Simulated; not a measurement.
# Bi4Fe4O12, PBE +U: a self-consistent calculation at fixed positions

Program: an electronic-structure code (development build), plane waves with its own PAW datasets. The cell matches entry 4333972 of the Crystallography Open Database, at 1.024 times its volume per atom.

## Input

Lengths are in Å, energies in eV and positions fractional. Keys for the starting density, mixing and convergence are left out.

```yaml
crystal:
  lattice:
    - [8.43053941, 4.92843001, 0.0]
    - [2.81011262, -4.92843001, 0.0]
    - [2.81026378, 1.60320734, 4.59592084]
  atoms:
    - { symbol: Bi, position: [0.445315, 0.903455, 0.19567] }
    - { symbol: Bi, position: [0.945315, 0.403455, 0.19567] }
    - { symbol: Bi, position: [0.44555, 0.40335, 0.6957] }
    - { symbol: Bi, position: [0.94555, 0.90335, 0.6957] }
    - { symbol: Fe, position: [0.1677, 0.963, 0.9721], spin: 4.0 }
    - { symbol: Fe, position: [0.6677, 0.463, 0.9721], spin: 4.0 }
    - { symbol: Fe, position: [0.1649, 0.4616, 0.4757], spin: -4.0 }
    - { symbol: Fe, position: [0.6649, 0.9616, 0.4757], spin: -4.0 }
    - { symbol: O, position: [0.109, 0.701, 0.798] }
    - { symbol: O, position: [0.609, 0.201, 0.798] }
    - { symbol: O, position: [0.408, 0.015, 0.648] }
    - { symbol: O, position: [0.908, 0.515, 0.648] }
    - { symbol: O, position: [0.184, 0.281, 0.161] }
    - { symbol: O, position: [0.684, 0.781, 0.161] }
    - { symbol: O, position: [0.185, 0.785, 0.263] }
    - { symbol: O, position: [0.685, 0.285, 0.263] }
    - { symbol: O, position: [0.11, 0.222, 0.764] }
    - { symbol: O, position: [0.61, 0.722, 0.764] }
    - { symbol: O, position: [0.3985, 0.5135, 0.319] }
    - { symbol: O, position: [0.8985, 0.0135, 0.319] }
kpoints:
  mp_grid: { grid: [3, 3, 4], shift: [0.5, 0.0, 0.0] }
magnetization:
  spin_polarized: true
scf:
  occupations: { method: fermi_dirac, width: 0.0876 }
hamiltonian:
  pseudopotentials: { kind: paw }
  xc: pbe
  hubbard:
    projectors: all-electron-ortho-atomic
    sites: [{ species: Fe, l: d, u: 2.51, j: 0.85 }]
basis:
  ecutwfc: 420
```

## Result

- Free energy: -74308.8006 eV per cell, -3715.4400 eV per atom (its zero depends on the PAW datasets)
- Energy extrapolated to zero smearing: -74308.8004 eV per cell
- Valence electrons: 196
- k-points at the start of the run: 19
- Spin: collinear
- Total spin moment of the cell: about 0.0 μB

Electrons near each atom are the smooth valence density's integral over a sphere (radii in Å: Bi 1.40, Fe 1.40, O 0.95). The spheres may overlap, only waves up to 11 Å⁻¹ are summed, and the values aren't ionic charges. The spin moments are the program's own, from other spheres that don't overlap.

| Atom | Electrons | Spin moment, μB |
|---|---|---|
| Bi 1 | 12.67 | 0.00 |
| Bi 2 | 12.67 | 0.00 |
| Bi 3 | 12.64 | 0.00 |
| Bi 4 | 12.64 | 0.00 |
| Fe 5 | 15.53 | 3.67 |
| Fe 6 | 15.53 | 3.67 |
| Fe 7 | 15.90 | -3.62 |
| Fe 8 | 15.90 | -3.62 |
| O 9 | 5.66 | 0.06 |
| O 10 | 5.66 | 0.06 |
| O 11 | 5.67 | 0.06 |
| O 12 | 5.67 | 0.06 |
| O 13 | 5.66 | -0.05 |
| O 14 | 5.66 | -0.05 |
| O 15 | 5.66 | 0.06 |
| O 16 | 5.66 | 0.06 |
| O 17 | 5.68 | -0.06 |
| O 18 | 5.68 | -0.06 |
| O 19 | 5.66 | -0.06 |
| O 20 | 5.66 | -0.06 |

Long-wave Fourier components of the smooth valence density, as its integral over the cell times exp(-iG·r), in electrons:

| h k l | d, Å | Re | Im |
|---|---|---|---|
| 1 -1 0 | 4.653 | -1.28 | 1.23 |
| 2 0 1 | 4.596 | 0.91 | 0.53 |
| 1 1 0 | 4.596 | -2.14 | 0.46 |
| 0 0 1 | 4.596 | -2.06 | 0.58 |
| 1 -1 1 | 3.993 | 33.0 | -15.3 |
| 1 1 1 | 3.992 | 7.32 | -36.5 |
| 2 0 0 | 3.992 | 2.64 | -35.0 |
| 3 -1 1 | 2.836 | -50.9 | 27.7 |
| 0 2 0 | 2.836 | 35.2 | 43.2 |
| 1 -1 -1 | 2.836 | -14.7 | -53.8 |
| 2 0 2 | 2.810 | -8.49 | -50.2 |
| 1 1 -1 | 2.810 | 30.7 | -43.2 |
| 3 1 1 | 2.810 | -49.2 | -19.2 |
| 2 -2 1 | 2.422 | 0.93 | -1.68 |

This state isn't known to be the ground state.
